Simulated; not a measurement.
# S4I4As4, a composed functional: a self-consistent calculation at fixed positions

Program: an electronic-structure code (development build), plane waves with its own PAW datasets. The cell is a known structure type with other elements put in, then strained and with its atoms displaced. It was generated, and needn't be a real material.

## Input

Lengths are in Å, energies in eV and positions fractional. Keys for the starting density, mixing and convergence are left out.

```yaml
crystal:
  lattice:
    - [8.491747, 0.009107, -0.009256]
    - [0.004316, 4.020408, 0.018677]
    - [-0.644034, 0.042802, 9.40199]
  atoms:
    - { symbol: S, position: [0.12262, 0.002148, 0.180087] }
    - { symbol: S, position: [0.377072, 0.569789, 0.329943] }
    - { symbol: S, position: [0.90195, 0.997819, 0.802217] }
    - { symbol: S, position: [0.601578, 0.433659, 0.664356] }
    - { symbol: I, position: [0.310192, 0.440848, 0.916982] }
    - { symbol: I, position: [0.219058, 0.035705, 0.577558] }
    - { symbol: I, position: [0.740612, 0.532219, 0.077549] }
    - { symbol: I, position: [0.79134, 0.983354, 0.462007] }
    - { symbol: As, position: [0.382901, 0.101002, 0.129526] }
    - { symbol: As, position: [0.122948, 0.626182, 0.36631] }
    - { symbol: As, position: [0.625865, 0.863667, 0.854082] }
    - { symbol: As, position: [0.84789, 0.373955, 0.630199] }
kpoints:
  mp_grid: { grid: [2, 5, 2], shift: [0.0, 0.5, 0.0] }
magnetization:
  spin_polarized: false
scf:
  occupations: { method: fermi_dirac }
  lower_state_search: "off"
hamiltonian:
  pseudopotentials: { kind: paw }
  xc: { exchange: { slater: 0.82, rpbe: 0.18 }, correlation: pbe }
basis:
  ecutwfc: 420
```

## Result

- Free energy: -51830.3552 eV per cell, -4319.1963 eV per atom (its zero depends on the PAW datasets)
- Energy extrapolated to zero smearing: -51830.3523 eV per cell
- Valence electrons: 152
- k-points at the start of the run: 12
- Spin: not polarised

Electrons near each atom are the smooth valence density's integral over a sphere (radii in Å: S 1.32, I 1.40, As 1.40). The spheres may overlap, only waves up to 11 Å⁻¹ are summed, and the values aren't ionic charges.

| Atom | Electrons |
|---|---|
| S 1 | 5.24 |
| S 2 | 5.20 |
| S 3 | 5.24 |
| S 4 | 5.30 |
| I 5 | 15.09 |
| I 6 | 15.02 |
| I 7 | 15.03 |
| I 8 | 15.25 |
| As 9 | 13.87 |
| As 10 | 14.01 |
| As 11 | 13.74 |
| As 12 | 14.57 |

Long-wave Fourier components of the smooth valence density, as its integral over the cell times exp(-iG·r), in electrons:

| h k l | d, Å | Re | Im |
|---|---|---|---|
| 0 0 1 | 9.401 | -3.81 | 5.04 |
| 1 0 0 | 8.471 | -1.66 | 1.92 |
| 1 0 -1 | 6.522 | -12.9 | 1.37 |
| 1 0 1 | 6.087 | -45.3 | -5.07 |
| 0 0 2 | 4.700 | 17.4 | -5.79 |
| 1 0 -2 | 4.237 | -6.03 | 5.45 |
| 2 0 0 | 4.236 | -44.5 | 7.99 |
| 0 1 0 | 4.020 | 2.05 | -1.54 |
| 1 0 2 | 3.994 | 8.73 | 2.35 |
| 2 0 -1 | 3.966 | 5.57 | 8.44 |
| 2 0 1 | 3.765 | 4.05 | 1.18 |
| 0 1 1 | 3.709 | -7.05 | 2.32 |
| 0 1 -1 | 3.684 | -21.6 | -1.85 |
| 1 1 0 | 3.636 | -8.71 | -1.73 |

This state isn't known to be the ground state.
